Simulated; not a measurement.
# S3Nb2Sn2, PBE: a self-consistent calculation at fixed positions

Program: an electronic-structure code (development build), plane waves with its own PAW datasets. The cell is a crystal's, with a point defect. It was generated, and needn't be a real material.

## Input

Lengths are in Å, energies in eV and positions fractional. Keys for the starting density, mixing and convergence are left out.

```yaml
crystal:
  lattice:
    - [3.03599, -0.120246, 0.100004]
    - [-1.622131, 3.101632, -0.013887]
    - [0.522585, 0.217922, 17.959438]
  atoms:
    - { symbol: S, position: [0.99411, 0.984252, 0.163428] }
    - { symbol: S, position: [0.989875, 0.983117, 0.660637] }
    - { symbol: S, position: [0.991624, 0.989859, 0.841471] }
    - { symbol: Nb, position: [0.322913, 0.65528, 0.253033] }
    - { symbol: Nb, position: [0.659797, 0.332064, 0.751112] }
    - { symbol: Sn, position: [0.012133, 0.01205, 0.998268] }
    - { symbol: Sn, position: [0.995264, 0.991413, 0.499187] }
kpoints:
  mp_grid: { grid: [7, 6, 1], shift: [0.0, 0.5, 0.5] }
magnetization:
  spin_polarized: false
scf:
  occupations: { method: fermi_dirac }
  lower_state_search: "off"
hamiltonian:
  pseudopotentials: { kind: paw }
  xc: pbe
basis:
  ecutwfc: 420
```

## Result

- Free energy: -23861.8758 eV per cell, -3408.8394 eV per atom (its zero depends on the PAW datasets)
- Energy extrapolated to zero smearing: -23861.8049 eV per cell
- Valence electrons: 72
- k-points at the start of the run: 21
- Spin: not polarised

Electrons near each atom are the smooth valence density's integral over a sphere (radii in Å: S 1.32, Nb 1.40, Sn 1.40). The spheres may overlap, only waves up to 11 Å⁻¹ are summed, and the values aren't ionic charges.

| Atom | Electrons |
|---|---|
| S 1 | 5.47 |
| S 2 | 5.46 |
| S 3 | 5.51 |
| Nb 4 | 11.27 |
| Nb 5 | 11.55 |
| Sn 6 | 12.11 |
| Sn 7 | 12.09 |

Long-wave Fourier components of the smooth valence density, as its integral over the cell times exp(-iG·r), in electrons:

| h k l | d, Å | Re | Im |
|---|---|---|---|
| 0 0 1 | 17.928 | 2.95 | 4.95 |
| 0 0 2 | 8.964 | -5.11 | -3.76 |
| 0 0 3 | 5.976 | -4.49 | 1.18 |
| 0 0 4 | 4.482 | 32.3 | 3.34 |
| 0 0 5 | 3.586 | 0.80 | -3.18 |
| 0 1 0 | 3.034 | 17.1 | 0.14 |
| 0 1 1 | 3.005 | 12.7 | 1.55 |
| 0 0 6 | 2.988 | 10.5 | 1.84 |
| 0 1 -1 | 2.978 | -9.87 | -3.62 |
| 0 1 2 | 2.898 | 19.5 | -2.10 |
| 0 1 -2 | 2.850 | 18.6 | 1.79 |
| 1 -1 0 | 2.793 | 16.1 | -0.65 |
| 1 -1 1 | 2.779 | 11.9 | 2.08 |
| 1 -1 -1 | 2.740 | -9.34 | -1.91 |

This state isn't known to be the ground state.
